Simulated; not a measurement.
# BiS, HSE06: a self-consistent calculation at fixed positions

Program: an electronic-structure code (development build), plane waves with its own PAW datasets. The cell is a known structure type with other elements put in, at an estimated volume. It was generated, and needn't be a real material.

## Input

Lengths are in Å, energies in eV and positions fractional. Keys for the starting density, mixing and convergence are left out.

```yaml
crystal:
  lattice:
    - [0.0, 2.959768, 2.959768]
    - [2.959768, 0.0, 2.959768]
    - [2.959768, 2.959768, 0.0]
  atoms:
    - { symbol: Bi, position: [0.0, 0.0, 0.0] }
    - { symbol: S, position: [0.5, 0.5, 0.5] }
kpoints:
  mp_grid: { grid: [3, 3, 3], shift: [0, 0, 0] }
magnetization:
  spin_polarized: false
scf:
  occupations: { method: methfessel_paxton, width: 0.1626 }
hamiltonian:
  pseudopotentials: { kind: paw }
  xc: hse06
basis:
  ecutwfc: 420
```

## Result

The hybrid ran on the mesh above. Its free energy and density were then corrected to a 5×5×5 mesh, by adding the change that a PBE run showed between the two meshes.

- Free energy: -13302.6361 eV per cell, -6651.3180 eV per atom (its zero depends on the PAW datasets)
- Valence electrons: 21
- k-points at the start of the run: 4
- Spin: not polarised

Electrons near each atom are the smooth valence density's integral over a sphere (radii in Å: Bi 1.40, S 1.32). The spheres may overlap, only waves up to 11 Å⁻¹ are summed, and the values aren't ionic charges.

| Atom | Electrons |
|---|---|
| Bi 1 | 12.61 |
| S 2 | 5.20 |

Long-wave Fourier components of the smooth valence density, as its integral over the cell times exp(-iG·r), in electrons:

| h k l | d, Å | Re | Im |
|---|---|---|---|
| 0 1 0 | 3.418 | 5.70 | 0.00 |
| 1 0 0 | 3.418 | 5.70 | 0.00 |
| 0 0 1 | 3.418 | 5.70 | 0.00 |
| 1 1 1 | 3.418 | 5.70 | 0.00 |
| 0 1 1 | 2.960 | 10.3 | 0.00 |
| 1 0 1 | 2.960 | 10.3 | 0.00 |
| 1 1 0 | 2.960 | 10.3 | 0.00 |
| 0 1 -1 | 2.093 | 5.74 | 0.00 |
| 1 0 -1 | 2.093 | 5.74 | 0.00 |
| 1 1 2 | 2.093 | 5.74 | 0.00 |
| 1 2 1 | 2.093 | 5.74 | 0.00 |
| 1 -1 0 | 2.093 | 5.74 | 0.00 |
| 2 1 1 | 2.093 | 5.74 | 0.00 |
| 0 2 1 | 1.785 | 3.16 | 0.00 |

This state isn't known to be the ground state.
